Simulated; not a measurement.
# RbO2Yb, HSE06: a self-consistent calculation at fixed positions

Program: an electronic-structure code (development build), plane waves with its own PAW datasets. The cell is strained, with displaced atoms. It was generated, and needn't be a real material.

## Input

Lengths are in Å, energies in eV and positions fractional. Keys for the starting density, mixing and convergence are left out.

```yaml
crystal:
  lattice:
    - [1.73632, 2.961573, 0.063974]
    - [-1.749568, 2.969222, 0.027148]
    - [0.073677, -1.877986, 6.471834]
  atoms:
    - { symbol: Rb, position: [0.996272, 0.007044, 0.999584] }
    - { symbol: O, position: [0.214641, 0.228051, 0.661577] }
    - { symbol: O, position: [0.802873, 0.766967, 0.329397] }
    - { symbol: Yb, position: [0.495414, 0.494167, 0.498891], spin: 1.0 }
kpoints:
  mp_grid: { grid: [6, 6, 3], shift: [0, 0, 0] }
magnetization:
  spin_polarized: true
scf:
  occupations: { method: gaussian, width: 0.1048 }
hamiltonian:
  pseudopotentials: { kind: paw }
  xc: hse06
basis:
  ecutwfc: 420
```

## Result

- Free energy: -18203.2756 eV per cell, -4550.8189 eV per atom (its zero depends on the PAW datasets)
- Energy extrapolated to zero smearing: -18203.2756 eV per cell
- Valence electrons: 45
- k-points at the start of the run: 56
- Spin: collinear
- Total spin moment of the cell: about 1.0 μB

Electrons near each atom are the smooth valence density's integral over a sphere (radii in Å: Rb 1.40, O 0.95, Yb 1.40). The spheres may overlap, only waves up to 11 Å⁻¹ are summed, and the values aren't ionic charges. The spin moments are the program's own, from other spheres that don't overlap.

| Atom | Electrons | Spin moment, μB |
|---|---|---|
| Rb 1 | 7.51 | 0.00 |
| O 2 | 5.73 | 0.01 |
| O 3 | 5.72 | 0.01 |
| Yb 4 | 22.08 | 0.97 |

Long-wave Fourier components of the smooth valence density, as its integral over the cell times exp(-iG·r), in electrons:

| h k l | d, Å | Re | Im |
|---|---|---|---|
| 0 0 1 | 6.499 | -20.1 | -0.31 |
| 0 0 2 | 3.249 | 16.8 | -0.01 |
| 1 0 0 | 2.978 | -9.49 | -0.51 |
| 0 1 0 | 2.974 | -10.9 | -0.76 |
| 1 1 -1 | 2.917 | -10.8 | -1.10 |
| 0 1 -1 | 2.879 | 11.5 | 0.39 |
| 1 1 0 | 2.861 | 11.4 | 1.28 |
| 1 0 -1 | 2.839 | 11.0 | 1.14 |
| 1 0 1 | 2.593 | 23.9 | 0.46 |
| 0 1 1 | 2.558 | 24.5 | 0.79 |
| 1 1 -2 | 2.499 | 23.9 | 0.04 |
| 1 1 1 | 2.396 | -4.98 | -1.13 |
| 0 1 -2 | 2.386 | -4.99 | -0.71 |
| 1 0 -2 | 2.339 | -5.79 | -0.73 |

This state isn't known to be the ground state.
